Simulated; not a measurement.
# Ge2Hf2O8, BLYP: a self-consistent calculation at fixed positions

Program: an electronic-structure code (development build), plane waves with its own PAW datasets. The cell matches entry 1001684 of the Crystallography Open Database, at 0.988 times its volume per atom.

## Input

Lengths are in Å, energies in eV and positions fractional. Keys for the starting density, mixing and convergence are left out.

```yaml
crystal:
  lattice:
    - [0.0, 4.842156, 0.0]
    - [4.842156, 0.0, 0.0]
    - [2.421078, 2.421078, -5.227079]
  atoms:
    - { symbol: Ge, position: [0.0, 0.0, 0.0] }
    - { symbol: Ge, position: [0.75, 0.25, 0.5] }
    - { symbol: Hf, position: [0.5, 0.5, 0.0] }
    - { symbol: Hf, position: [0.25, 0.75, 0.5] }
    - { symbol: O, position: [0.257, 0.3509, 0.8338] }
    - { symbol: O, position: [0.1009, 0.1592, 0.3338] }
    - { symbol: O, position: [0.9092, 0.8153, 0.8338] }
    - { symbol: O, position: [0.5653, 0.507, 0.3338] }
    - { symbol: O, position: [0.493, 0.8991, 0.6662] }
    - { symbol: O, position: [0.6491, 0.0908, 0.1662] }
    - { symbol: O, position: [0.8408, 0.4347, 0.6662] }
    - { symbol: O, position: [0.1847, 0.743, 0.1662] }
kpoints:
  mp_grid: { grid: [4, 4, 4], shift: [0.0, 0.0, 0.0] }
magnetization:
  spin_polarized: false
scf:
  occupations: { method: fermi_dirac }
  lower_state_search: "off"
hamiltonian:
  pseudopotentials: { kind: paw }
  xc: blyp
basis:
  ecutwfc: 420
```

## Result

- Free energy: -44666.0609 eV per cell, -3722.1717 eV per atom (its zero depends on the PAW datasets)
- Energy extrapolated to zero smearing: -44666.0609 eV per cell
- Valence electrons: 128
- k-points at the start of the run: 14
- Spin: not polarised

Electrons near each atom are the smooth valence density's integral over a sphere (radii in Å: Ge 1.40, Hf 1.40, O 0.95). The spheres may overlap, only waves up to 11 Å⁻¹ are summed, and the values aren't ionic charges.

| Atom | Electrons |
|---|---|
| Ge 1 | 14.80 |
| Ge 2 | 14.80 |
| Hf 3 | 24.21 |
| Hf 4 | 24.21 |
| O 5 | 5.86 |
| O 6 | 5.86 |
| O 7 | 5.86 |
| O 8 | 5.86 |
| O 9 | 5.86 |
| O 10 | 5.86 |
| O 11 | 5.86 |
| O 12 | 5.86 |

Long-wave Fourier components of the smooth valence density, as its integral over the cell times exp(-iG·r), in electrons:

| h k l | d, Å | Re | Im |
|---|---|---|---|
| 0 1 0 | 4.394 | -9.48 | 9.48 |
| 1 0 0 | 4.394 | -9.48 | -9.48 |
| 0 1 1 | 4.394 | -9.48 | -9.48 |
| 1 0 1 | 4.394 | -9.48 | 9.48 |
| 1 1 0 | 2.864 | 51.1 | 0.00 |
| 1 1 2 | 2.864 | 51.1 | 0.00 |
| 1 -1 1 | 2.864 | 51.1 | 0.00 |
| 1 -1 -1 | 2.864 | 51.1 | 0.00 |
| 0 1 -1 | 2.828 | -2.47 | -2.47 |
| 1 0 -1 | 2.828 | -2.47 | 2.47 |
| 0 1 2 | 2.828 | -2.47 | 2.47 |
| 1 0 2 | 2.828 | -2.47 | -2.47 |
| 0 0 2 | 2.614 | 32.9 | 0.00 |
| 0 2 1 | 2.421 | 22.4 | 0.00 |

This state isn't known to be the ground state.
